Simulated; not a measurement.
# Sb8Ru4, r2SCAN: a self-consistent calculation at fixed positions

Program: an electronic-structure code (development build), plane waves with its own PAW datasets. The cell is disordered. It was generated, and needn't be a real material.

## Input

Lengths are in Å, energies in eV and positions fractional. Keys for the starting density, mixing and convergence are left out.

```yaml
crystal:
  lattice:
    - [6.671834, -0.465653, 0.568252]
    - [-0.412194, 6.072319, 0.45673]
    - [-0.719492, 0.164454, 6.178903]
  atoms:
    - { symbol: Sb, position: [0.932757, 0.369239, 0.887758] }
    - { symbol: Sb, position: [0.463419, 0.10768, 0.071854] }
    - { symbol: Sb, position: [0.313004, 0.258177, 0.429192] }
    - { symbol: Sb, position: [0.665265, 0.059863, 0.704202] }
    - { symbol: Sb, position: [0.107654, 0.578757, 0.221879] }
    - { symbol: Sb, position: [0.800397, 0.783005, 0.030964] }
    - { symbol: Sb, position: [0.62363, 0.500351, 0.629673] }
    - { symbol: Sb, position: [0.793515, 0.256146, 0.306753] }
    - { symbol: Ru, position: [0.391169, 0.820829, 0.45246] }
    - { symbol: Ru, position: [0.134519, 0.019756, 0.800241] }
    - { symbol: Ru, position: [0.907084, 0.841872, 0.458977] }
    - { symbol: Ru, position: [0.396876, 0.692865, 0.906835] }
kpoints:
  mp_grid: { grid: [3, 3, 3], shift: [0.5, 0.0, 0.5] }
magnetization:
  spin_polarized: false
scf:
  occupations: { method: methfessel_paxton, width: 0.2657 }
  lower_state_search: "off"
hamiltonian:
  pseudopotentials: { kind: paw }
  xc: r2scan
basis:
  ecutwfc: 500
```

## Result

- Free energy: -75544.3476 eV per cell, -6295.3623 eV per atom (its zero depends on the PAW datasets)
- Energy extrapolated to zero smearing: -75544.3502 eV per cell
- Valence electrons: 184
- k-points at the start of the run: 14
- Spin: not polarised

Electrons near each atom are the smooth valence density's integral over a sphere (radii in Å: Sb 1.40, Ru 1.40). The spheres may overlap, only waves up to 11 Å⁻¹ are summed, and the values aren't ionic charges.

| Atom | Electrons |
|---|---|
| Sb 1 | 13.33 |
| Sb 2 | 13.31 |
| Sb 3 | 13.28 |
| Sb 4 | 13.49 |
| Sb 5 | 13.43 |
| Sb 6 | 13.29 |
| Sb 7 | 13.37 |
| Sb 8 | 13.36 |
| Ru 9 | 15.06 |
| Ru 10 | 14.98 |
| Ru 11 | 15.02 |
| Ru 12 | 15.01 |

Long-wave Fourier components of the smooth valence density, as its integral over the cell times exp(-iG·r), in electrons:

| h k l | d, Å | Re | Im |
|---|---|---|---|
| 1 0 0 | 6.654 | -5.10 | 7.14 |
| 0 0 1 | 6.185 | -3.26 | 5.11 |
| 0 1 0 | 6.018 | 13.3 | 6.73 |
| 1 -1 0 | 4.776 | -12.9 | -1.87 |
| 1 0 -1 | 4.574 | 12.6 | 7.47 |
| 0 1 1 | 4.559 | -4.32 | 12.0 |
| 1 0 1 | 4.488 | 0.57 | -8.11 |
| 1 1 0 | 4.205 | -0.69 | -1.75 |
| 0 1 -1 | 4.103 | -2.64 | -6.09 |
| 1 -1 -1 | 3.971 | -10.2 | -7.52 |
| 1 -1 1 | 3.614 | -15.9 | 20.6 |
| 1 1 1 | 3.582 | 12.3 | 10.6 |
| 1 1 -1 | 3.382 | -35.3 | -21.5 |
| 2 0 0 | 3.327 | -2.23 | 21.3 |

This state isn't known to be the ground state.
